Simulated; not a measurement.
# Cs2NdSmMn2Se6, PBE: a self-consistent calculation at fixed positions

Program: an electronic-structure code (development build), plane waves with its own PAW datasets. The cell is a crystal's, with a point defect. It was generated, and needn't be a real material.

## Input

Lengths are in Å, energies in eV and positions fractional. Keys for the starting density, mixing and convergence are left out.

```yaml
crystal:
  lattice:
    - [4.267181, 0.025354, -0.004359]
    - [2.086845, -7.558052, -0.09192]
    - [0.011479, -0.12818, -11.225432]
  atoms:
    - { symbol: Cs, position: [0.738041, 0.510138, 0.760646] }
    - { symbol: Cs, position: [0.290907, 0.480452, 0.252292] }
    - { symbol: Nd, position: [0.995462, 0.000156, 0.014741] }
    - { symbol: Sm, position: [0.001836, 0.008044, 0.496506] }
    - { symbol: Mn, position: [0.449883, 0.076367, 0.742361] }
    - { symbol: Mn, position: [0.541564, 0.926548, 0.264042] }
    - { symbol: Se, position: [0.365728, 0.242336, 0.949243] }
    - { symbol: Se, position: [0.597243, 0.789813, 0.436639] }
    - { symbol: Se, position: [0.635816, 0.768802, 0.0541] }
    - { symbol: Se, position: [0.371958, 0.236335, 0.568455] }
    - { symbol: Se, position: [0.063766, 0.897234, 0.753088] }
    - { symbol: Se, position: [0.946112, 0.100084, 0.248966] }
kpoints:
  mp_grid: { grid: [5, 3, 2], shift: [0.5, 0.0, 0.0] }
magnetization:
  spin_polarized: false
scf:
  occupations: { method: fermi_dirac }
  lower_state_search: "off"
hamiltonian:
  pseudopotentials: { kind: paw }
  xc: pbe
basis:
  ecutwfc: 420
```

## Result

- Free energy: -67535.0022 eV per cell, -5627.9169 eV per atom (its zero depends on the PAW datasets)
- Energy extrapolated to zero smearing: -67534.2298 eV per cell
- Valence electrons: 174
- k-points at the start of the run: 16
- Spin: not polarised

Electrons near each atom are the smooth valence density's integral over a sphere (radii in Å: Cs 1.40, Nd 1.40, Sm 1.40, Mn 1.40, Se 1.40). The spheres may overlap, only waves up to 11 Å⁻¹ are summed, and the values aren't ionic charges.

| Atom | Electrons |
|---|---|
| Cs 1 | 6.70 |
| Cs 2 | 6.70 |
| Nd 3 | 11.59 |
| Sm 4 | 13.75 |
| Mn 5 | 14.40 |
| Mn 6 | 14.57 |
| Se 7 | 15.03 |
| Se 8 | 15.28 |
| Se 9 | 15.08 |
| Se 10 | 15.17 |
| Se 11 | 15.06 |
| Se 12 | 15.17 |

Long-wave Fourier components of the smooth valence density, as its integral over the cell times exp(-iG·r), in electrons:

| h k l | d, Å | Re | Im |
|---|---|---|---|
| 0 0 1 | 11.223 | -2.24 | -1.36 |
| 0 1 0 | 7.569 | 68.2 | -1.69 |
| 0 1 1 | 6.344 | 8.67 | -2.28 |
| 0 1 -1 | 6.208 | -20.7 | 3.45 |
| 0 0 2 | 5.612 | -1.87 | -0.09 |
| 0 1 2 | 4.559 | -12.0 | -0.31 |
| 0 1 -2 | 4.458 | -2.28 | -0.22 |
| 1 0 0 | 4.120 | -17.4 | -2.93 |
| 1 1 0 | 4.094 | -18.9 | -0.94 |
| 1 0 -1 | 3.873 | -18.3 | 2.03 |
| 1 0 1 | 3.862 | 21.0 | 2.34 |
| 1 1 1 | 3.857 | -14.9 | 0.36 |
| 1 1 -1 | 3.836 | 11.6 | 3.35 |
| 0 2 0 | 3.784 | 0.79 | 4.86 |

This state isn't known to be the ground state.
